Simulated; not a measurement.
# P2GdNi2, r2SCAN0: a self-consistent calculation at fixed positions

Program: an electronic-structure code (development build), plane waves with its own PAW datasets. The cell is a known structure type with other elements put in, at an estimated volume. It was generated, and needn't be a real material.

## Input

Lengths are in Å, energies in eV and positions fractional. Keys for the starting density, mixing and convergence are left out.

```yaml
crystal:
  lattice:
    - [0.0, 3.9327445, 0.0]
    - [3.9327445, 0.0, 0.0]
    - [1.96637175, 1.96637175, -4.72675208]
  atoms:
    - { symbol: P, position: [0.376, 0.376, 0.248] }
    - { symbol: P, position: [0.624, 0.624, 0.752] }
    - { symbol: Gd, position: [0.0, 0.0, 0.0], spin: 7.0 }
    - { symbol: Ni, position: [0.75, 0.25, 0.5], spin: 2.0 }
    - { symbol: Ni, position: [0.25, 0.75, 0.5], spin: 2.0 }
kpoints:
  mp_grid: { grid: [3, 3, 2], shift: [0, 0, 0] }
magnetization:
  spin_polarized: true
scf:
  occupations: { method: gaussian, width: 0.0102 }
hamiltonian:
  pseudopotentials: { kind: paw }
  xc: r2scan0
basis:
  ecutwfc: 500
```

## Result

The hybrid ran on the mesh above. Its free energy and density were then corrected to a 5×5×4 mesh, by adding the change that an r2SCAN run showed between the two meshes.

- Free energy: -22552.0191 eV per cell, -4510.4038 eV per atom (its zero depends on the PAW datasets)
- Valence electrons: 64
- Spin: collinear
- Total spin moment of the cell: about 6.8 μB

Electrons near each atom are the smooth valence density's integral over a sphere (radii in Å: P 1.39, Gd 1.40, Ni 1.38). The spheres may overlap, only waves up to 11 Å⁻¹ are summed, and the values aren't ionic charges. The spin moments are the program's own, from other spheres that don't overlap.

| Atom | Electrons | Spin moment, μB |
|---|---|---|
| P 1 | 4.93 | -0.07 |
| P 2 | 4.93 | -0.07 |
| Gd 3 | 15.70 | 7.07 |
| Ni 4 | 18.16 | -0.25 |
| Ni 5 | 18.16 | -0.25 |

Long-wave Fourier components of the smooth valence density, as its integral over the cell times exp(-iG·r), in electrons:

| h k l | d, Å | Re | Im |
|---|---|---|---|
| 0 0 1 | 4.727 | -18.0 | 0.00 |
| 1 0 0 | 3.631 | 8.48 | 0.00 |
| 0 1 0 | 3.631 | 8.48 | 0.00 |
| 0 1 1 | 3.631 | 8.47 | 0.00 |
| 1 0 1 | 3.631 | 8.47 | 0.00 |
| 1 1 1 | 2.781 | -13.9 | 0.00 |
| 1 -1 0 | 2.781 | -13.9 | 0.00 |
| 0 1 2 | 2.459 | 9.88 | 0.00 |
| 0 1 -1 | 2.459 | 9.88 | 0.00 |
| 1 0 2 | 2.459 | 9.88 | 0.00 |
| 1 0 -1 | 2.459 | 9.88 | 0.00 |
| 1 1 0 | 2.397 | 32.4 | 0.00 |
| 1 1 2 | 2.397 | 32.4 | 0.00 |
| 1 -1 1 | 2.397 | 32.4 | 0.00 |

This state isn't known to be the ground state.
